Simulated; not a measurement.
# F6AsK, a composed functional: a self-consistent calculation at fixed positions

Program: an electronic-structure code (development build), plane waves with its own PAW datasets. The cell is strained, with displaced atoms. It was generated, and needn't be a real material.

## Input

Lengths are in Å, energies in eV and positions fractional. Keys for the starting density, mixing and convergence are left out.

```yaml
crystal:
  lattice:
    - [3.720028, 2.102538, 2.378448]
    - [-3.749892, 2.093485, 2.431934]
    - [-0.022772, -4.211999, 2.41925]
  atoms:
    - { symbol: F, position: [0.270619, 0.2767, 0.912233] }
    - { symbol: F, position: [0.923862, 0.273879, 0.27224] }
    - { symbol: F, position: [0.253906, 0.903355, 0.276033] }
    - { symbol: F, position: [0.729307, 0.724681, 0.085846] }
    - { symbol: F, position: [0.081364, 0.73965, 0.729213] }
    - { symbol: F, position: [0.732129, 0.07487, 0.732851] }
    - { symbol: As, position: [0.00839, 0.994739, 0.010658] }
    - { symbol: K, position: [0.49813, 0.492407, 0.490326] }
kpoints:
  mp_grid: { grid: [4, 4, 4], shift: [0.5, 0.0, 0.5] }
magnetization:
  spin_polarized: false
scf:
  occupations: { method: fermi_dirac }
  lower_state_search: "off"
hamiltonian:
  pseudopotentials: { kind: paw }
  xc: { exchange: r2scan, correlation: pbesol }
basis:
  ecutwfc: 500
```

## Result

- Free energy: -11286.1317 eV per cell, -1410.7665 eV per atom (its zero depends on the PAW datasets)
- Energy extrapolated to zero smearing: -11286.1317 eV per cell
- Valence electrons: 66
- k-points at the start of the run: 32
- Spin: not polarised

Electrons near each atom are the smooth valence density's integral over a sphere (radii in Å: F 0.96, As 1.40, K 1.40). The spheres may overlap, only waves up to 11 Å⁻¹ are summed, and the values aren't ionic charges.

| Atom | Electrons |
|---|---|
| F 1 | 6.70 |
| F 2 | 6.70 |
| F 3 | 6.75 |
| F 4 | 6.72 |
| F 5 | 6.72 |
| F 6 | 6.70 |
| As 7 | 15.33 |
| K 8 | 7.82 |

Long-wave Fourier components of the smooth valence density, as its integral over the cell times exp(-iG·r), in electrons:

| h k l | d, Å | Re | Im |
|---|---|---|---|
| 0 1 0 | 4.825 | 12.7 | 0.86 |
| 1 0 0 | 4.772 | 13.9 | -0.88 |
| 0 0 1 | 4.764 | 12.7 | -1.04 |
| 1 -1 0 | 3.735 | 15.1 | -1.05 |
| 1 0 -1 | 3.669 | 14.0 | 0.84 |
| 0 1 -1 | 3.662 | 13.3 | -0.13 |
| 0 1 1 | 3.171 | 12.9 | 0.97 |
| 1 0 1 | 3.136 | 12.5 | -1.03 |
| 1 1 0 | 3.130 | 13.6 | 0.50 |
| 1 -1 -1 | 2.955 | 15.6 | 0.08 |
| 1 -1 1 | 2.923 | 15.1 | -0.88 |
| 1 1 -1 | 2.887 | 15.3 | 1.24 |
| 0 2 0 | 2.413 | -1.54 | 2.42 |
| 1 1 1 | 2.410 | -22.9 | -1.38 |

This state isn't known to be the ground state.
